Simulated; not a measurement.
# Rb2F8Au2, PBE: a self-consistent calculation at fixed positions

Program: an electronic-structure code (development build), plane waves with its own PAW datasets. The cell is disordered. It was generated, and needn't be a real material.

## Input

Lengths are in Å, energies in eV and positions fractional. Keys for the starting density, mixing and convergence are left out.

```yaml
crystal:
  lattice:
    - [7.430099, 0.466311, -0.736807]
    - [-0.875029, 6.065876, 0.831824]
    - [-0.593771, -0.386686, 5.019669]
  atoms:
    - { symbol: Rb, position: [0.339188, 0.682381, 0.247056] }
    - { symbol: Rb, position: [0.689614, 0.217386, 0.279257] }
    - { symbol: F, position: [0.942114, 0.759946, 0.101112] }
    - { symbol: F, position: [0.453277, 0.437109, 0.807024] }
    - { symbol: F, position: [0.813841, 0.790603, 0.742672] }
    - { symbol: F, position: [0.075297, 0.956029, 0.396887] }
    - { symbol: F, position: [0.808671, 0.769599, 0.369489] }
    - { symbol: F, position: [0.464991, 0.987462, 0.800206] }
    - { symbol: F, position: [0.698096, 0.513455, 0.79004] }
    - { symbol: F, position: [0.226075, 0.152474, 0.624821] }
    - { symbol: Au, position: [0.027159, 0.552351, 0.660346] }
    - { symbol: Au, position: [0.032441, 0.12102, 0.945207] }
kpoints:
  mp_grid: { grid: [3, 3, 4], shift: [0.0, 0.5, 0.5] }
magnetization:
  spin_polarized: false
scf:
  occupations: { method: fermi_dirac }
  lower_state_search: "off"
hamiltonian:
  pseudopotentials: { kind: paw }
  xc: pbe
basis:
  ecutwfc: 420
```

## Result

- Free energy: -39283.9538 eV per cell, -3273.6628 eV per atom (its zero depends on the PAW datasets)
- Energy extrapolated to zero smearing: -39283.8144 eV per cell
- Valence electrons: 112
- k-points at the start of the run: 18
- Spin: not polarised

Electrons near each atom are the smooth valence density's integral over a sphere (radii in Å: Rb 1.40, F 0.96, Au 1.40). The spheres may overlap, only waves up to 11 Å⁻¹ are summed, and the values aren't ionic charges.

| Atom | Electrons |
|---|---|
| Rb 1 | 7.44 |
| Rb 2 | 7.44 |
| F 3 | 6.52 |
| F 4 | 6.49 |
| F 5 | 6.49 |
| F 6 | 6.52 |
| F 7 | 6.52 |
| F 8 | 6.52 |
| F 9 | 6.48 |
| F 10 | 6.45 |
| Au 11 | 17.50 |
| Au 12 | 17.50 |

Long-wave Fourier components of the smooth valence density, as its integral over the cell times exp(-iG·r), in electrons:

| h k l | d, Å | Re | Im |
|---|---|---|---|
| 1 0 0 | 7.278 | 30.0 | 2.27 |
| 0 1 0 | 6.149 | 1.82 | 7.84 |
| 0 0 1 | 4.939 | 2.08 | 22.9 |
| 1 -1 0 | 4.889 | 15.9 | -12.8 |
| 1 0 -1 | 4.564 | -3.76 | -2.03 |
| 1 1 0 | 4.525 | -4.00 | 0.49 |
| 0 1 1 | 3.961 | 14.7 | -20.7 |
| 1 -1 -1 | 3.856 | 5.08 | 4.33 |
| 0 1 -1 | 3.749 | 0.21 | 3.81 |
| 1 0 1 | 3.734 | 2.52 | 4.64 |
| 2 0 0 | 3.639 | 18.6 | -1.04 |
| 1 1 -1 | 3.499 | 5.51 | 13.6 |
| 2 0 -1 | 3.283 | 11.3 | -11.1 |
| 2 -1 0 | 3.245 | 20.3 | 0.25 |

This state isn't known to be the ground state.
